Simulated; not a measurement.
# Ni4Dy4Sn4, PBE: a self-consistent calculation at fixed positions

Program: an electronic-structure code (development build), plane waves with its own PAW datasets. The cell is strained, with displaced atoms. It was generated, and needn't be a real material.

## Input

Lengths are in Å, energies in eV and positions fractional. Keys for the starting density, mixing and convergence are left out.

```yaml
crystal:
  lattice:
    - [7.184169, -0.033404, 0.096756]
    - [-0.020903, 4.451636, 0.014803]
    - [0.104079, 0.025447, 7.472178]
  atoms:
    - { symbol: Ni, position: [0.186859, 0.295123, 0.105921] }
    - { symbol: Ni, position: [0.285475, 0.801828, 0.585669] }
    - { symbol: Ni, position: [0.697239, 0.25005, 0.451919] }
    - { symbol: Ni, position: [0.826095, 0.814398, 0.891149] }
    - { symbol: Dy, position: [0.034603, 0.253538, 0.705511] }
    - { symbol: Dy, position: [0.507596, 0.775017, 0.206853] }
    - { symbol: Dy, position: [0.494484, 0.279844, 0.77784] }
    - { symbol: Dy, position: [0.030758, 0.746304, 0.28796] }
    - { symbol: Sn, position: [0.311293, 0.186138, 0.416027] }
    - { symbol: Sn, position: [0.20008, 0.714173, 0.945058] }
    - { symbol: Sn, position: [0.782582, 0.260878, 0.09801] }
    - { symbol: Sn, position: [0.651975, 0.770175, 0.615559] }
kpoints:
  mp_grid: { grid: [3, 4, 3], shift: [0.0, 0.5, 0.0] }
magnetization:
  spin_polarized: false
scf:
  occupations: { method: fermi_dirac }
  lower_state_search: "off"
hamiltonian:
  pseudopotentials: { kind: paw }
  xc: pbe
basis:
  ecutwfc: 420
```

## Result

- Free energy: -89866.3169 eV per cell, -7488.8597 eV per atom (its zero depends on the PAW datasets)
- Energy extrapolated to zero smearing: -89864.7787 eV per cell
- Valence electrons: 208
- k-points at the start of the run: 18
- Spin: not polarised

Electrons near each atom are the smooth valence density's integral over a sphere (radii in Å: Ni 1.38, Dy 1.40, Sn 1.40). The spheres may overlap, only waves up to 11 Å⁻¹ are summed, and the values aren't ionic charges.

| Atom | Electrons |
|---|---|
| Ni 1 | 17.92 |
| Ni 2 | 18.02 |
| Ni 3 | 17.66 |
| Ni 4 | 17.64 |
| Dy 5 | 17.96 |
| Dy 6 | 18.01 |
| Dy 7 | 18.09 |
| Dy 8 | 18.01 |
| Sn 9 | 12.82 |
| Sn 10 | 12.66 |
| Sn 11 | 12.42 |
| Sn 12 | 12.63 |

Long-wave Fourier components of the smooth valence density, as its integral over the cell times exp(-iG·r), in electrons:

| h k l | d, Å | Re | Im |
|---|---|---|---|
| 0 0 1 | 7.470 | -3.75 | 3.14 |
| 1 0 0 | 7.182 | -1.16 | -9.30 |
| 1 0 1 | 5.250 | 11.7 | -1.16 |
| 1 0 -1 | 5.108 | 22.4 | 3.68 |
| 0 1 0 | 4.451 | 8.07 | -0.90 |
| 0 1 1 | 3.836 | -2.19 | 7.48 |
| 0 1 -1 | 3.812 | -16.6 | 2.53 |
| 1 -1 0 | 3.800 | -6.50 | 2.38 |
| 1 1 0 | 3.768 | 0.29 | 4.98 |
| 0 0 2 | 3.735 | -8.88 | -12.3 |
| 2 0 0 | 3.591 | -15.7 | -17.1 |
| 1 -1 1 | 3.399 | 18.8 | 26.2 |
| 1 1 1 | 3.392 | -17.2 | 15.8 |
| 1 -1 -1 | 3.375 | 19.4 | 2.01 |

This state isn't known to be the ground state.
